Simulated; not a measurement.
# O12F4K12C4, PBE: a self-consistent calculation at fixed positions

Program: an electronic-structure code (development build), plane waves with its own PAW datasets. The cell is a slab in vacuum. It was generated, and needn't be a real material.

## Input

Lengths are in Å, energies in eV and positions fractional. Keys for the starting density, mixing and convergence are left out.

```yaml
crystal:
  lattice:
    - [7.289542, 0.0, 0.0]
    - [3.205147, -6.391179, 0.0]
    - [0.0, 0.0, 28.31276366]
  atoms:
    - { symbol: O, position: [0.173232, 0.838469, 0.47591085] }
    - { symbol: O, position: [0.482221, 0.148224, 0.68435261] }
    - { symbol: O, position: [0.603488, 0.757928, 0.30021796] }
    - { symbol: O, position: [0.886773, 0.03884, 0.51413772] }
    - { symbol: O, position: [0.967589, 0.142396, 0.43696734] }
    - { symbol: O, position: [0.249164, 0.44535, 0.64719831] }
    - { symbol: O, position: [0.196263, 0.517838, 0.36621797] }
    - { symbol: O, position: [0.468534, 0.827607, 0.57938669] }
    - { symbol: O, position: [0.473098, 0.325466, 0.33374585] }
    - { symbol: O, position: [0.794388, 0.589597, 0.54328976] }
    - { symbol: O, position: [0.420731, 0.231157, 0.40772092] }
    - { symbol: O, position: [0.690714, 0.536278, 0.61150929] }
    - { symbol: F, position: [0.057727, 0.017781, 0.31250248] }
    - { symbol: F, position: [0.357273, 0.339968, 0.52656941] }
    - { symbol: F, position: [0.674123, 0.694666, 0.42371343] }
    - { symbol: F, position: [0.974934, 0.975891, 0.6330198] }
    - { symbol: K, position: [0.575855, 0.43053, 0.47103592] }
    - { symbol: K, position: [0.882765, 0.72107, 0.68538598] }
    - { symbol: K, position: [0.333757, 0.880125, 0.38149304] }
    - { symbol: K, position: [0.591915, 0.180389, 0.59323967] }
    - { symbol: K, position: [0.828733, 0.428066, 0.35502681] }
    - { symbol: K, position: [0.126764, 0.690046, 0.56441716] }
    - { symbol: K, position: [0.781038, 0.925298, 0.36541174] }
    - { symbol: K, position: [0.09398, 0.217542, 0.57850289] }
    - { symbol: K, position: [0.06906, 0.482758, 0.45851065] }
    - { symbol: K, position: [0.350654, 0.777463, 0.67364214] }
    - { symbol: K, position: [0.539923, 0.964788, 0.48542078] }
    - { symbol: K, position: [0.836331, 0.259661, 0.69978205] }
    - { symbol: C, position: [0.009847, 0.004099, 0.47242681] }
    - { symbol: C, position: [0.300018, 0.296308, 0.68096775] }
    - { symbol: C, position: [0.352328, 0.376243, 0.36550452] }
    - { symbol: C, position: [0.685767, 0.654393, 0.57814137] }
kpoints:
  mp_grid: { grid: [3, 3, 1], shift: [0.5, 0.5, 0.0] }
magnetization:
  spin_polarized: false
scf:
  occupations: { method: fermi_dirac, width: 0.0678 }
  lower_state_search: "off"
hamiltonian:
  pseudopotentials: { kind: paw }
  xc: pbe
efield:
  axis: 3
  dipole_correction: true
basis:
  ecutwfc: 420
```

## Result

- Free energy: -29507.4391 eV per cell, -922.1075 eV per atom (its zero depends on the PAW datasets)
- Energy extrapolated to zero smearing: -29507.2561 eV per cell
- Valence electrons: 224
- k-points at the start of the run: 5
- Spin: not polarised

Electrons near each atom are the smooth valence density's integral over a sphere (radii in Å: O 0.95, F 0.96, K 1.40, C 1.06). The spheres may overlap, only waves up to 11 Å⁻¹ are summed, and the values aren't ionic charges.

| Atom | Electrons |
|---|---|
| O 1 | 5.98 |
| O 2 | 5.89 |
| O 3 | 5.21 |
| O 4 | 5.74 |
| O 5 | 5.83 |
| O 6 | 5.81 |
| O 7 | 6.16 |
| O 8 | 5.66 |
| O 9 | 5.99 |
| O 10 | 6.02 |
| O 11 | 5.66 |
| O 12 | 5.98 |
| F 13 | 6.56 |
| F 14 | 6.71 |
| F 15 | 6.71 |
| F 16 | 6.68 |
| K 17 | 7.86 |
| K 18 | 7.82 |
| K 19 | 7.85 |
| K 20 | 7.87 |
| K 21 | 7.82 |
| K 22 | 7.87 |
| K 23 | 7.83 |
| K 24 | 7.83 |
| K 25 | 7.84 |
| K 26 | 7.82 |
| K 27 | 7.87 |
| K 28 | 7.81 |
| C 29 | 5.44 |
| C 30 | 4.86 |
| C 31 | 6.48 |
| C 32 | 5.77 |

Long-wave Fourier components of the smooth valence density, as the integral over the cell of the density times exp(-iG·r), in electrons:

| h k l | d, Å | Re | Im |
|---|---|---|---|
| 0 0 1 | 28.313 | -163 | 8.35 |
| 0 0 2 | 14.156 | 39.0 | -4.22 |
| 0 0 3 | 9.438 | 39.8 | -5.98 |
| 0 0 4 | 7.078 | -31.9 | 6.85 |
| 1 0 0 | 6.516 | -3.64 | 3.19 |
| 0 1 0 | 6.391 | 0.89 | -1.78 |
| 1 0 1 | 6.350 | 2.74 | 3.14 |
| 1 0 -1 | 6.350 | 2.33 | -4.64 |
| 0 1 1 | 6.234 | 3.56 | -1.24 |
| 0 1 -1 | 6.234 | -2.18 | 2.54 |
| 1 1 0 | 6.142 | 0.53 | 3.98 |
| 1 1 1 | 6.003 | -4.69 | -3.26 |
| 1 1 -1 | 6.003 | 5.07 | -4.02 |
| 1 0 2 | 5.919 | 0.02 | -5.62 |

This state isn't known to be the ground state.
